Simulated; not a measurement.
# V2Rb2Br5Cl, PBE: a self-consistent calculation at fixed positions

Program: an electronic-structure code (development build), plane waves with its own PAW datasets. The cell is a crystal's, with a point defect. It was generated, and needn't be a real material.

## Input

Lengths are in Å, energies in eV and positions fractional. Keys for the starting density, mixing and convergence are left out.

```yaml
crystal:
  lattice:
    - [7.199102, -0.033392, -0.107865]
    - [-3.628469, 6.585868, 0.102038]
    - [-0.091441, 0.047089, 6.098194]
  atoms:
    - { symbol: V, position: [0.981343, 0.029458, 0.006538] }
    - { symbol: V, position: [0.990136, 0.990569, 0.498452] }
    - { symbol: Rb, position: [0.383605, 0.724591, 0.760325] }
    - { symbol: Rb, position: [0.670754, 0.319516, 0.256158] }
    - { symbol: Br, position: [0.147134, 0.341691, 0.287138] }
    - { symbol: Br, position: [0.81008, 0.17281, 0.730509] }
    - { symbol: Br, position: [0.652889, 0.817678, 0.297861] }
    - { symbol: Cl, position: [0.839788, 0.675703, 0.689458] }
    - { symbol: Br, position: [0.184429, 0.836243, 0.241337] }
    - { symbol: Br, position: [0.340128, 0.176663, 0.779502] }
kpoints:
  mp_grid: { grid: [3, 3, 3], shift: [0.0, 0.0, 0.0] }
magnetization:
  spin_polarized: false
scf:
  occupations: { method: fermi_dirac }
  lower_state_search: "off"
hamiltonian:
  pseudopotentials: { kind: paw }
  xc: pbe
basis:
  ecutwfc: 420
```

## Result

- Free energy: -27364.4534 eV per cell, -2736.4453 eV per atom (its zero depends on the PAW datasets)
- Energy extrapolated to zero smearing: -27364.2105 eV per cell
- Valence electrons: 86
- k-points at the start of the run: 14
- Spin: not polarised

Electrons near each atom are the smooth valence density's integral over a sphere (radii in Å: V 1.40, Rb 1.40, Br 1.40, Cl 1.28). The spheres may overlap, only waves up to 11 Å⁻¹ are summed, and the values aren't ionic charges.

| Atom | Electrons |
|---|---|
| V 1 | 11.78 |
| V 2 | 12.02 |
| Rb 3 | 7.45 |
| Rb 4 | 7.45 |
| Br 5 | 6.11 |
| Br 6 | 6.13 |
| Br 7 | 6.17 |
| Cl 8 | 6.23 |
| Br 9 | 6.08 |
| Br 10 | 6.10 |

Long-wave Fourier components of the smooth valence density, as its integral over the cell times exp(-iG·r), in electrons:

| h k l | d, Å | Re | Im |
|---|---|---|---|
| 0 1 0 | 6.568 | 23.5 | -0.37 |
| 1 -1 0 | 6.335 | 18.2 | 3.60 |
| 1 0 0 | 6.288 | 18.8 | 3.97 |
| 0 0 1 | 6.096 | -4.40 | -0.47 |
| 0 1 1 | 4.502 | -2.14 | -2.73 |
| 1 -1 -1 | 4.468 | -1.09 | 1.06 |
| 0 1 -1 | 4.435 | 4.20 | -5.39 |
| 1 0 -1 | 4.419 | -2.26 | -0.91 |
| 1 0 1 | 4.336 | -1.12 | -5.66 |
| 1 -1 1 | 4.321 | -2.81 | 2.09 |
| 1 -2 0 | 3.755 | 19.4 | 3.16 |
| 1 1 0 | 3.727 | 19.6 | -2.74 |
| 2 -1 0 | 3.598 | 20.7 | 2.72 |
| 0 2 0 | 3.284 | -1.71 | -0.15 |

This state isn't known to be the ground state.
